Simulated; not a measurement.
# Am2O4, r2SCAN: a self-consistent calculation at fixed positions

Program: an electronic-structure code (development build), plane waves with its own PAW datasets. The cell is a known structure type with other elements put in, at an estimated volume. It was generated, and needn't be a real material.

## Input

Lengths are in Å, energies in eV and positions fractional. Keys for the starting density, mixing and convergence are left out.

```yaml
crystal:
  lattice:
    - [2.74067402, 2.74067402, 0.0]
    - [-2.74067402, 2.74067402, 0.0]
    - [0.0, 0.0, 5.48134804]
  atoms:
    - { symbol: Am, position: [0.0, 0.0, 0.0], spin: 5.0 }
    - { symbol: Am, position: [0.5, 0.5, 0.5], spin: 5.0 }
    - { symbol: O, position: [0.5, 0.0, 0.25] }
    - { symbol: O, position: [0.0, 0.5, 0.75] }
    - { symbol: O, position: [0.5, 0.0, 0.75] }
    - { symbol: O, position: [0.0, 0.5, 0.25] }
kpoints:
  mp_grid: { grid: [5, 5, 4], shift: [0.0, 0.0, 0.5] }
magnetization:
  spin_polarized: true
scf:
  occupations: { method: fermi_dirac, width: 0.0835 }
hamiltonian:
  pseudopotentials: { kind: paw }
  xc: r2scan
basis:
  ecutwfc: 500
```

## Result

- Free energy: -33524.5217 eV per cell, -5587.4203 eV per atom (its zero depends on the PAW datasets)
- Energy extrapolated to zero smearing: -33524.4709 eV per cell
- Valence electrons: 58
- k-points at the start of the run: 12
- Spin: collinear
- Total spin moment of the cell: about 10.0 μB

Electrons near each atom are the smooth valence density's integral over a sphere (radii in Å: Am 1.40, O 0.95). The spheres may overlap, only waves up to 11 Å⁻¹ are summed, and the values aren't ionic charges. The spin moments are the program's own, from other spheres that don't overlap.

| Atom | Electrons | Spin moment, μB |
|---|---|---|
| Am 1 | 14.27 | 4.96 |
| Am 2 | 14.27 | 4.96 |
| O 3 | 5.69 | -0.21 |
| O 4 | 5.69 | -0.21 |
| O 5 | 5.69 | -0.21 |
| O 6 | 5.69 | -0.21 |

Long-wave Fourier components of the smooth valence density, as the integral over the cell of the density times exp(-iG·r), in electrons:

| h k l | d, Å | Re | Im |
|---|---|---|---|
| 0 1 1 | 3.165 | 18.1 | 0.00 |
| 0 1 -1 | 3.165 | 18.1 | 0.00 |
| 1 0 1 | 3.165 | 18.1 | 0.00 |
| 1 0 -1 | 3.165 | 18.1 | 0.00 |
| 0 0 2 | 2.741 | -1.75 | 0.00 |
| 1 1 0 | 2.741 | -1.75 | 0.00 |
| 1 -1 0 | 2.741 | -1.75 | 0.00 |
| 0 2 0 | 1.938 | 20.1 | 0.00 |
| 1 1 2 | 1.938 | 20.1 | 0.00 |
| 1 1 -2 | 1.938 | 20.1 | 0.00 |
| 1 -1 2 | 1.938 | 20.1 | 0.00 |
| 1 -1 -2 | 1.938 | 20.1 | 0.00 |
| 2 0 0 | 1.938 | 20.1 | 0.00 |
| 0 1 3 | 1.653 | 5.64 | 0.00 |

This state isn't known to be the ground state. An open f shell has many self-consistent states, and a run often ends in a higher one.
